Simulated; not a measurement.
# Ir2B2Ba, r2SCAN: a self-consistent calculation at fixed positions

Program: an electronic-structure code (development build), plane waves with its own PAW datasets. The cell matches entry 7209455 of the Crystallography Open Database, at 0.972 times its volume per atom.

## Input

Lengths are in Å, energies in eV and positions fractional. Keys for the starting density, mixing and convergence are left out.

```yaml
crystal:
  lattice:
    - [0.0, 3.898413, 0.0]
    - [3.898413, 0.0, 0.0]
    - [1.949207, 1.949207, -5.65047]
  atoms:
    - { symbol: Ir, position: [0.75, 0.25, 0.5] }
    - { symbol: Ir, position: [0.25, 0.75, 0.5] }
    - { symbol: B, position: [0.375, 0.375, 0.25] }
    - { symbol: B, position: [0.625, 0.625, 0.75] }
    - { symbol: Ba, position: [0.0, 0.0, 0.0] }
kpoints:
  mp_grid: { grid: [5, 5, 3], shift: [0.0, 0.0, 0.5] }
magnetization:
  spin_polarized: false
scf:
  occupations: { method: fermi_dirac }
  lower_state_search: "off"
hamiltonian:
  pseudopotentials: { kind: paw }
  xc: r2scan
basis:
  ecutwfc: 500
```

## Result

- Free energy: -30174.7751 eV per cell, -6034.9550 eV per atom (its zero depends on the PAW datasets)
- Energy extrapolated to zero smearing: -30174.7205 eV per cell
- Valence electrons: 50
- k-points at the start of the run: 24
- Spin: not polarised

Electrons near each atom are the smooth valence density's integral over a sphere (radii in Å: Ir 1.40, B 1.15, Ba 1.40). The spheres may overlap, only waves up to 11 Å⁻¹ are summed, and the values aren't ionic charges.

| Atom | Electrons |
|---|---|
| Ir 1 | 15.97 |
| Ir 2 | 15.97 |
| B 3 | 2.48 |
| B 4 | 2.48 |
| Ba 5 | 7.46 |

Long-wave Fourier components of the smooth valence density, as its integral over the cell times exp(-iG·r), in electrons:

| h k l | d, Å | Re | Im |
|---|---|---|---|
| 0 0 1 | 5.651 | -21.9 | 0.00 |
| 1 0 1 | 3.685 | 2.25 | 0.00 |
| 0 1 0 | 3.685 | 2.25 | 0.00 |
| 0 1 1 | 3.685 | 2.25 | 0.00 |
| 1 0 0 | 3.685 | 2.25 | 0.00 |
| 0 0 2 | 2.825 | 19.2 | 0.00 |
| 1 -1 0 | 2.757 | -13.0 | 0.00 |
| 1 1 1 | 2.757 | -13.0 | 0.00 |
| 0 1 2 | 2.709 | 4.24 | 0.00 |
| 0 1 -1 | 2.709 | 4.23 | 0.00 |
| 1 0 2 | 2.709 | 4.24 | 0.00 |
| 1 0 -1 | 2.709 | 4.23 | 0.00 |
| 1 1 0 | 2.478 | 18.2 | 0.00 |
| 1 1 2 | 2.478 | 18.2 | 0.00 |

This state isn't known to be the ground state.
